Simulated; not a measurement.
# Hg2Pr2Cs2Se6, a composed functional: a self-consistent calculation at fixed positions

Program: an electronic-structure code (development build), plane waves with its own PAW datasets. The cell is strained, with displaced atoms. It was generated, and needn't be a real material.

## Input

Lengths are in Å, energies in eV and positions fractional. Keys for the starting density, mixing and convergence are left out.

```yaml
crystal:
  lattice:
    - [4.268637, -0.064778, 0.032757]
    - [2.251827, -7.929226, -0.08236]
    - [-0.084895, -0.141067, -11.111172]
  atoms:
    - { symbol: Hg, position: [0.505287, 0.072566, 0.755156] }
    - { symbol: Hg, position: [0.602796, 0.878586, 0.251207] }
    - { symbol: Pr, position: [0.97549, 0.026353, 0.007593] }
    - { symbol: Pr, position: [0.971228, 0.994466, 0.508326] }
    - { symbol: Cs, position: [0.773476, 0.50846, 0.757147] }
    - { symbol: Cs, position: [0.189061, 0.494784, 0.264077] }
    - { symbol: Se, position: [0.397557, 0.253907, 0.954695] }
    - { symbol: Se, position: [0.614254, 0.748057, 0.444293] }
    - { symbol: Se, position: [0.578675, 0.773401, 0.058916] }
    - { symbol: Se, position: [0.36261, 0.256817, 0.539874] }
    - { symbol: Se, position: [0.034198, 0.876793, 0.747448] }
    - { symbol: Se, position: [0.908799, 0.1302, 0.244528] }
kpoints:
  mp_grid: { grid: [5, 3, 2], shift: [0.5, 0.0, 0.5] }
magnetization:
  spin_polarized: false
scf:
  occupations: { method: methfessel_paxton, width: 0.0748 }
  lower_state_search: standard
hamiltonian:
  pseudopotentials: { kind: paw }
  xc: { exchange: r2scan, correlation: pbesol }
basis:
  ecutwfc: 500
```

## Result

- Free energy: -85912.0683 eV per cell, -7159.3390 eV per atom (its zero depends on the PAW datasets)
- Energy extrapolated to zero smearing: -85912.0725 eV per cell
- Valence electrons: 180
- k-points at the start of the run: 15
- Spin: not polarised

Electrons near each atom are the smooth valence density's integral over a sphere (radii in Å: Hg 1.40, Pr 1.40, Cs 1.40, Se 1.40). The spheres may overlap, only waves up to 11 Å⁻¹ are summed, and the values aren't ionic charges.

| Atom | Electrons |
|---|---|
| Hg 1 | 18.69 |
| Hg 2 | 18.83 |
| Pr 3 | 10.46 |
| Pr 4 | 10.37 |
| Cs 5 | 6.70 |
| Cs 6 | 6.70 |
| Se 7 | 15.18 |
| Se 8 | 15.26 |
| Se 9 | 15.29 |
| Se 10 | 15.06 |
| Se 11 | 15.29 |
| Se 12 | 15.14 |

Long-wave Fourier components of the smooth valence density, as its integral over the cell times exp(-iG·r), in electrons:

| h k l | d, Å | Re | Im |
|---|---|---|---|
| 0 0 1 | 11.107 | 0.15 | -2.72 |
| 0 1 0 | 7.892 | 59.3 | 2.64 |
| 0 1 1 | 6.513 | 19.8 | -0.40 |
| 0 1 -1 | 6.357 | -13.3 | -5.57 |
| 0 0 2 | 5.554 | -9.65 | 0.01 |
| 0 1 2 | 4.598 | -15.7 | -12.2 |
| 0 1 -2 | 4.488 | -17.6 | -3.47 |
| 1 1 0 | 4.151 | -25.6 | 9.66 |
| 1 0 0 | 4.088 | -25.7 | 13.9 |
| 0 2 0 | 3.946 | -17.1 | 6.00 |
| 1 1 -1 | 3.899 | 24.9 | -3.30 |
| 1 1 1 | 3.877 | -19.2 | 1.06 |
| 1 0 -1 | 3.864 | -22.3 | 0.23 |
| 1 0 1 | 3.809 | 15.4 | 0.58 |

This state isn't known to be the ground state.
